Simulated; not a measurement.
# Fe, a composed functional: a self-consistent calculation at fixed positions

Program: an electronic-structure code (development build), plane waves with its own PAW datasets. The cell is a known structure type with other elements put in, at an estimated volume. It was generated, and needn't be a real material.

## Input

Lengths are in Å, energies in eV and positions fractional. Keys for the starting density, mixing and convergence are left out.

```yaml
crystal:
  lattice:
    - [-1.934594, 1.934594, 1.934594]
    - [1.934594, -1.934594, 1.934594]
    - [1.934594, 1.934594, -1.934594]
  atoms:
    - { symbol: Fe, position: [0.0, 0.0, 0.0] }
kpoints:
  mp_grid: { grid: [4, 4, 4], shift: [0, 0, 0] }
magnetization:
  spin_polarized: false
scf:
  occupations: { method: fermi_dirac }
hamiltonian:
  pseudopotentials: { kind: paw }
  xc:
    exchange: pbe
    correlation: pbe
    exx: [{ coeff: 0.276, omega: 1.054 }, { coeff: 0.08 }]
basis:
  ecutwfc: 420
```

## Result

The hybrid ran on the mesh above. Its free energy and density were then corrected to a 7×7×7 mesh, by adding the change that a PBE run showed between the two meshes.

- Free energy: -4474.1392 eV per cell, -4474.1392 eV per atom (its zero depends on the PAW datasets)
- Valence electrons: 16
- k-points at the start of the run: 8
- Spin: not polarised

Electrons near each atom are the smooth valence density's integral over a sphere (radii in Å: Fe 1.40). The spheres may overlap, only waves up to 11 Å⁻¹ are summed, and the values aren't ionic charges.

| Atom | Electrons |
|---|---|
| Fe 1 | 14.69 |

Long-wave Fourier components of the smooth valence density, as its integral over the cell times exp(-iG·r), in electrons:

| h k l | d, Å | Re | Im |
|---|---|---|---|
| 0 0 1 | 2.736 | 10.7 | 0.00 |
| 0 1 0 | 2.736 | 10.7 | 0.00 |
| 0 1 -1 | 2.736 | 10.7 | 0.00 |
| 1 0 0 | 2.736 | 10.7 | 0.00 |
| 1 0 -1 | 2.736 | 10.7 | 0.00 |
| 1 -1 0 | 2.736 | 10.7 | 0.00 |
| 1 1 -1 | 1.935 | 8.15 | 0.00 |
| 1 -1 1 | 1.935 | 8.15 | 0.00 |
| 1 -1 -1 | 1.935 | 8.15 | 0.00 |
| 1 1 0 | 1.580 | 6.57 | 0.00 |
| 0 1 -2 | 1.580 | 6.57 | 0.00 |
| 0 2 -1 | 1.580 | 6.57 | 0.00 |
| 1 0 1 | 1.580 | 6.57 | 0.00 |
| 1 1 -2 | 1.580 | 6.57 | 0.00 |

A later search on this cell and these settings reached a state 207 meV per atom lower, so the state above isn't the ground state.
